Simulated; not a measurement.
# B2Y, r2SCAN: a self-consistent calculation at fixed positions

Program: an electronic-structure code (development build), plane waves with its own PAW datasets. The cell is a known structure type with other elements put in, at an estimated volume. It was generated, and needn't be a real material.

## Input

Lengths are in Å, energies in eV and positions fractional. Keys for the starting density, mixing and convergence are left out.

```yaml
crystal:
  lattice:
    - [3.375915, 0.0, 0.0]
    - [-1.687957, 2.92363, 0.0]
    - [0.0, 0.0, 3.630204]
  atoms:
    - { symbol: B, position: [0.3333, 0.6667, 0.5] }
    - { symbol: B, position: [0.6666, 0.3333, 0.5] }
    - { symbol: "Y", position: [0.0, 0.0, 0.0] }
kpoints:
  mp_grid: { grid: [6, 6, 5], shift: [0.0, 0.0, 0.0] }
magnetization:
  spin_polarized: false
scf:
  occupations: { method: fermi_dirac }
  lower_state_search: "off"
hamiltonian:
  pseudopotentials: { kind: paw }
  xc: r2scan
basis:
  ecutwfc: 500
```

## Result

- Free energy: -4174.5825 eV per cell, -1391.5275 eV per atom (its zero depends on the PAW datasets)
- Energy extrapolated to zero smearing: -4174.5614 eV per cell
- Valence electrons: 17
- k-points at the start of the run: 39
- Spin: not polarised

Electrons near each atom are the smooth valence density's integral over a sphere (radii in Å: B 1.15, Y 1.40). The spheres may overlap, only waves up to 11 Å⁻¹ are summed, and the values aren't ionic charges.

| Atom | Electrons |
|---|---|
| B 1 | 2.94 |
| B 2 | 2.94 |
| Y 3 | 9.16 |

Long-wave Fourier components of the smooth valence density, as the integral over the cell of the density times exp(-iG·r), in electrons:

| h k l | d, Å | Re | Im |
|---|---|---|---|
| 0 0 1 | 3.630 | 2.88 | 0.00 |
| 0 1 0 | 2.924 | 3.73 | 0.00 |
| 1 0 0 | 2.924 | 3.73 | 0.00 |
| 1 -1 0 | 2.924 | 3.73 | 0.00 |
| 0 1 1 | 2.277 | 4.40 | 0.00 |
| 0 1 -1 | 2.277 | 4.40 | 0.00 |
| 1 0 1 | 2.277 | 4.40 | 0.00 |
| 1 0 -1 | 2.277 | 4.40 | 0.00 |
| 1 -1 1 | 2.277 | 4.40 | 0.00 |
| 1 -1 -1 | 2.277 | 4.40 | 0.00 |
| 0 0 2 | 1.815 | 2.71 | 0.00 |
| 1 1 0 | 1.688 | 2.13 | 0.00 |
| 1 -2 0 | 1.688 | 2.13 | 0.00 |
| 2 -1 0 | 1.688 | 2.13 | 0.00 |

This state isn't known to be the ground state.
